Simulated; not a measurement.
# Se4HgIn2Zn, PBEsol with spin-orbit coupling: a self-consistent calculation at fixed positions

Program: an electronic-structure code (development build), plane waves with its own PAW datasets. The cell is a crystal's, with a point defect. It was generated, and needn't be a real material.

## Input

Lengths are in Å, energies in eV and positions fractional. Keys for the starting density, mixing and convergence are left out.

```yaml
crystal:
  lattice:
    - [-0.00988, 6.0608, 0.010117]
    - [6.078763, -0.00988, -0.014461]
    - [3.049244, 3.015105, -6.21021]
  atoms:
    - { symbol: Se, position: [0.433996, 0.429687, 0.684507] }
    - { symbol: Se, position: [0.622511, 0.102207, 0.259787] }
    - { symbol: Se, position: [0.913409, 0.861367, 0.731136] }
    - { symbol: Se, position: [0.132819, 0.64898, 0.268052] }
    - { symbol: Hg, position: [0.983615, 0.044577, 0.975504] }
    - { symbol: In, position: [0.763631, 0.236538, 0.518749] }
    - { symbol: In, position: [0.490272, 0.486999, 0.025151] }
    - { symbol: Zn, position: [0.576804, 0.951628, 0.928468] }
kpoints:
  mp_grid: { grid: [4, 4, 3], shift: [0.5, 0.5, 0.5] }
magnetization:
  noncollinear: true
  spin_orbit: true
scf:
  occupations: { method: cold, width: 0.0227 }
hamiltonian:
  pseudopotentials: { kind: paw_fr }
  xc: pbesol
total_charge: 2
basis:
  ecutwfc: 420
```

## Result

- Free energy: -49755.6521 eV per cell, -6219.4565 eV per atom (its zero depends on the PAW datasets)
- Energy extrapolated to zero smearing: -49755.6521 eV per cell
- Valence electrons: 120
- k-points at the start of the run: 24
- Spin: spinor wavefunctions, with every site's spin moment under 0.01 μB

Electrons near each atom are the smooth valence density's integral over a sphere (radii in Å: Se 1.40, Hg 1.40, In 1.40, Zn 1.40). The spheres may overlap, only waves up to 11 Å⁻¹ are summed, and the values aren't ionic charges.

| Atom | Electrons |
|---|---|
| Se 1 | 14.74 |
| Se 2 | 14.82 |
| Se 3 | 14.94 |
| Se 4 | 14.72 |
| Hg 5 | 18.48 |
| In 6 | 11.42 |
| In 7 | 11.29 |
| Zn 8 | 11.28 |

Long-wave Fourier components of the smooth valence density, as its integral over the cell times exp(-iG·r), in electrons:

| h k l | d, Å | Re | Im |
|---|---|---|---|
| 0 0 1 | 6.208 | 17.0 | 5.66 |
| 0 1 1 | 5.470 | 16.3 | 11.2 |
| 1 0 0 | 5.454 | -3.47 | 17.4 |
| 0 1 0 | 5.449 | 15.9 | -5.37 |
| 1 0 1 | 5.439 | -5.95 | -1.85 |
| 1 -1 0 | 4.299 | 7.13 | 10.0 |
| 1 1 1 | 4.285 | 6.15 | -0.40 |
| 1 -1 -1 | 3.544 | 19.2 | -32.7 |
| 1 1 2 | 3.528 | 21.5 | -54.0 |
| 1 1 0 | 3.525 | 31.9 | 44.5 |
| 1 -1 1 | 3.525 | 20.3 | 52.5 |
| 0 1 2 | 3.429 | 1.96 | 0.62 |
| 1 0 -1 | 3.423 | 5.71 | -2.54 |
| 0 1 -1 | 3.413 | 16.9 | 3.99 |

This state isn't known to be the ground state.
